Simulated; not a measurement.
# Tl4Sc2O8, r2SCAN: a self-consistent calculation at fixed positions

Program: an electronic-structure code (development build), plane waves with its own PAW datasets. The cell is a known structure type with other elements put in, at an estimated volume. It was generated, and needn't be a real material.

## Input

Lengths are in Å, energies in eV and positions fractional. Keys for the starting density, mixing and convergence are left out.

```yaml
crystal:
  lattice:
    - [3.261423, 0.0, 0.0]
    - [1.630712, -5.404812, 0.0]
    - [0.0, 0.0, -10.277087]
  atoms:
    - { symbol: Tl, position: [0.3652, 0.2696, 0.9275] }
    - { symbol: Tl, position: [0.6348, 0.7304, 0.4275] }
    - { symbol: Tl, position: [0.6348, 0.7304, 0.0725] }
    - { symbol: Tl, position: [0.3652, 0.2696, 0.5725] }
    - { symbol: Sc, position: [0.1076, 0.7848, 0.75] }
    - { symbol: Sc, position: [0.8924, 0.2152, 0.25] }
    - { symbol: O, position: [0.287, 0.426, 0.372] }
    - { symbol: O, position: [0.713, 0.574, 0.872] }
    - { symbol: O, position: [0.713, 0.574, 0.628] }
    - { symbol: O, position: [0.287, 0.426, 0.128] }
    - { symbol: O, position: [0.0, 0.0, 0.0] }
    - { symbol: O, position: [0.0, 0.0, 0.5] }
    - { symbol: O, position: [0.461, 0.078, 0.75] }
    - { symbol: O, position: [0.539, 0.922, 0.25] }
kpoints:
  mp_grid: { grid: [6, 4, 2], shift: [0.0, 0.5, 0.5] }
magnetization:
  spin_polarized: false
scf:
  occupations: { method: fermi_dirac, width: 0.0169 }
  lower_state_search: "off"
hamiltonian:
  pseudopotentials: { kind: paw }
  xc: r2scan
basis:
  ecutwfc: 500
```

## Result

- Free energy: -54663.7801 eV per cell, -3904.5557 eV per atom (its zero depends on the PAW datasets)
- Energy extrapolated to zero smearing: -54663.7771 eV per cell
- Valence electrons: 122
- k-points at the start of the run: 12
- Spin: not polarised

Electrons near each atom are the smooth valence density's integral over a sphere (radii in Å: Tl 1.40, Sc 1.40, O 0.95). The spheres may overlap, only waves up to 11 Å⁻¹ are summed, and the values aren't ionic charges.

| Atom | Electrons |
|---|---|
| Tl 1 | 11.43 |
| Tl 2 | 11.43 |
| Tl 3 | 11.43 |
| Tl 4 | 11.43 |
| Sc 5 | 9.37 |
| Sc 6 | 9.37 |
| O 7 | 5.65 |
| O 8 | 5.65 |
| O 9 | 5.65 |
| O 10 | 5.65 |
| O 11 | 5.65 |
| O 12 | 5.65 |
| O 13 | 5.74 |
| O 14 | 5.74 |

Long-wave Fourier components of the smooth valence density, as its integral over the cell times exp(-iG·r), in electrons:

| h k l | d, Å | Re | Im |
|---|---|---|---|
| 0 1 0 | 5.405 | -0.23 | 0.00 |
| 0 0 2 | 5.138 | 6.81 | 0.00 |
| 0 1 1 | 4.784 | -1.12 | 0.00 |
| 0 1 -1 | 4.784 | 1.12 | 0.00 |
| 0 1 2 | 3.724 | -3.80 | 0.00 |
| 0 1 -2 | 3.724 | -3.80 | 0.00 |
| 1 0 0 | 3.122 | -13.1 | 0.00 |
| 1 1 0 | 3.122 | -13.1 | 0.00 |
| 1 0 1 | 2.988 | 6.29 | 0.00 |
| 1 0 -1 | 2.988 | -6.29 | 0.00 |
| 1 1 1 | 2.988 | -6.28 | 0.00 |
| 1 1 -1 | 2.988 | 6.28 | 0.00 |
| 0 1 3 | 2.893 | 28.3 | 0.00 |
| 0 1 -3 | 2.893 | -28.3 | 0.00 |

This state isn't known to be the ground state.
